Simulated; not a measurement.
# Sr2GaTaO6, BLYP: a self-consistent calculation at fixed positions

Program: an electronic-structure code (development build), plane waves with its own PAW datasets. The cell is strained, with displaced atoms. It was generated, and needn't be a real material.

## Input

Lengths are in Å, energies in eV and positions fractional. Keys for the starting density, mixing and convergence are left out.

```yaml
crystal:
  lattice:
    - [0.056213, 5.579019, -0.005618]
    - [5.614806, 0.056213, -0.058717]
    - [2.877082, 2.821594, -3.984329]
  atoms:
    - { symbol: Sr, position: [0.74399, 0.254619, 0.49686] }
    - { symbol: Sr, position: [0.264614, 0.765649, 0.478228] }
    - { symbol: Ga, position: [0.00206, 0.999167, 0.008854] }
    - { symbol: Ta, position: [0.520076, 0.518056, 0.974462] }
    - { symbol: O, position: [0.250389, 0.253468, 0.491745] }
    - { symbol: O, position: [0.767206, 0.753539, 0.491698] }
    - { symbol: O, position: [0.241408, 0.260549, 0.992796] }
    - { symbol: O, position: [0.265239, 0.767259, 0.000118] }
    - { symbol: O, position: [0.77795, 0.740117, 0.991832] }
    - { symbol: O, position: [0.727858, 0.23759, 0.997696] }
kpoints:
  mp_grid: { grid: [4, 4, 5], shift: [0.0, 0.0, 0.0] }
magnetization:
  spin_polarized: false
scf:
  occupations: { method: methfessel_paxton, width: 0.0128 }
  lower_state_search: "off"
hamiltonian:
  pseudopotentials: { kind: paw }
  xc: blyp
basis:
  ecutwfc: 420
```

## Result

- Free energy: -24291.3931 eV per cell, -2429.1393 eV per atom (its zero depends on the PAW datasets)
- Energy extrapolated to zero smearing: -24291.3931 eV per cell
- Valence electrons: 82
- k-points at the start of the run: 42
- Spin: not polarised

Electrons near each atom are the smooth valence density's integral over a sphere (radii in Å: Sr 1.40, Ga 1.40, Ta 1.40, O 0.95). The spheres may overlap, only waves up to 11 Å⁻¹ are summed, and the values aren't ionic charges.

| Atom | Electrons |
|---|---|
| Sr 1 | 8.04 |
| Sr 2 | 8.05 |
| Ga 3 | 12.97 |
| Ta 4 | 11.99 |
| O 5 | 5.75 |
| O 6 | 5.83 |
| O 7 | 5.76 |
| O 8 | 5.79 |
| O 9 | 5.77 |
| O 10 | 5.81 |

Long-wave Fourier components of the smooth valence density, as its integral over the cell times exp(-iG·r), in electrons:

| h k l | d, Å | Re | Im |
|---|---|---|---|
| 0 1 1 | 4.622 | 2.18 | -0.95 |
| 1 0 1 | 4.561 | 0.87 | -1.05 |
| 1 0 0 | 4.554 | 1.27 | 0.80 |
| 0 1 0 | 4.532 | 2.38 | 0.96 |
| 1 1 1 | 3.997 | 16.4 | -1.13 |
| 0 0 1 | 3.951 | 16.6 | -0.16 |
| 1 -1 0 | 3.917 | 16.4 | -2.07 |
| 1 1 2 | 2.833 | 14.3 | -0.34 |
| 0 2 1 | 2.807 | 14.6 | -1.33 |
| 1 -1 -1 | 2.801 | 14.1 | -1.49 |
| 2 0 1 | 2.789 | 14.7 | -1.36 |
| 1 1 0 | 2.788 | 13.9 | -0.98 |
| 1 -1 1 | 2.764 | 13.9 | 0.56 |
| 1 2 2 | 2.421 | 5.35 | -0.75 |

This state isn't known to be the ground state.
